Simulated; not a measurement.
# Rh2HoB2, PBE: a self-consistent calculation at fixed positions

Program: an electronic-structure code (development build), plane waves with its own PAW datasets. The cell is a known structure type with other elements put in, then strained and with its atoms displaced. It was generated, and needn't be a real material.

## Input

Lengths are in Å, energies in eV and positions fractional. Keys for the starting density, mixing and convergence are left out.

```yaml
crystal:
  lattice:
    - [0.015509, 3.776422, 0.046761]
    - [3.763458, 0.015509, -0.013572]
    - [1.905778, 1.839824, -4.441994]
  atoms:
    - { symbol: Rh, position: [0.754066, 0.267527, 0.496767] }
    - { symbol: Rh, position: [0.245166, 0.753001, 0.50708] }
    - { symbol: Ho, position: [0.987665, 0.002263, 0.005053] }
    - { symbol: B, position: [0.36583, 0.380279, 0.252769] }
    - { symbol: B, position: [0.624842, 0.629316, 0.742053] }
kpoints:
  mp_grid: { grid: [5, 5, 4], shift: [0.5, 0.0, 0.0] }
magnetization:
  spin_polarized: false
scf:
  occupations: { method: fermi_dirac }
  lower_state_search: "off"
hamiltonian:
  pseudopotentials: { kind: paw }
  xc: pbe
basis:
  ecutwfc: 420
```

## Result

- Free energy: -24437.3625 eV per cell, -4887.4725 eV per atom (its zero depends on the PAW datasets)
- Energy extrapolated to zero smearing: -24437.0139 eV per cell
- Valence electrons: 61
- k-points at the start of the run: 51
- Spin: not polarised

Electrons near each atom are the smooth valence density's integral over a sphere (radii in Å: Rh 1.40, Ho 1.40, B 1.15). The spheres may overlap, only waves up to 11 Å⁻¹ are summed, and the values aren't ionic charges.

| Atom | Electrons |
|---|---|
| Rh 1 | 16.83 |
| Rh 2 | 16.82 |
| Ho 3 | 19.13 |
| B 4 | 2.91 |
| B 5 | 2.95 |

Long-wave Fourier components of the smooth valence density, as its integral over the cell times exp(-iG·r), in electrons:

| h k l | d, Å | Re | Im |
|---|---|---|---|
| 0 0 1 | 4.457 | -10.6 | -0.21 |
| 1 0 0 | 3.508 | 13.3 | 1.10 |
| 0 1 1 | 3.476 | 12.9 | -0.68 |
| 0 1 0 | 3.458 | 11.4 | -0.07 |
| 1 0 1 | 3.446 | 12.6 | 0.57 |
| 1 1 1 | 2.676 | -4.50 | 1.87 |
| 1 -1 0 | 2.654 | -4.53 | -0.01 |
| 1 0 -1 | 2.364 | 11.4 | 1.22 |
| 0 1 2 | 2.341 | 12.6 | -0.89 |
| 0 1 -1 | 2.324 | 13.5 | 0.07 |
| 1 1 0 | 2.307 | 27.0 | -0.33 |
| 1 0 2 | 2.307 | 11.5 | 0.23 |
| 1 -1 -1 | 2.304 | 26.9 | 2.61 |
| 1 1 2 | 2.282 | 26.7 | -1.39 |

This state isn't known to be the ground state.
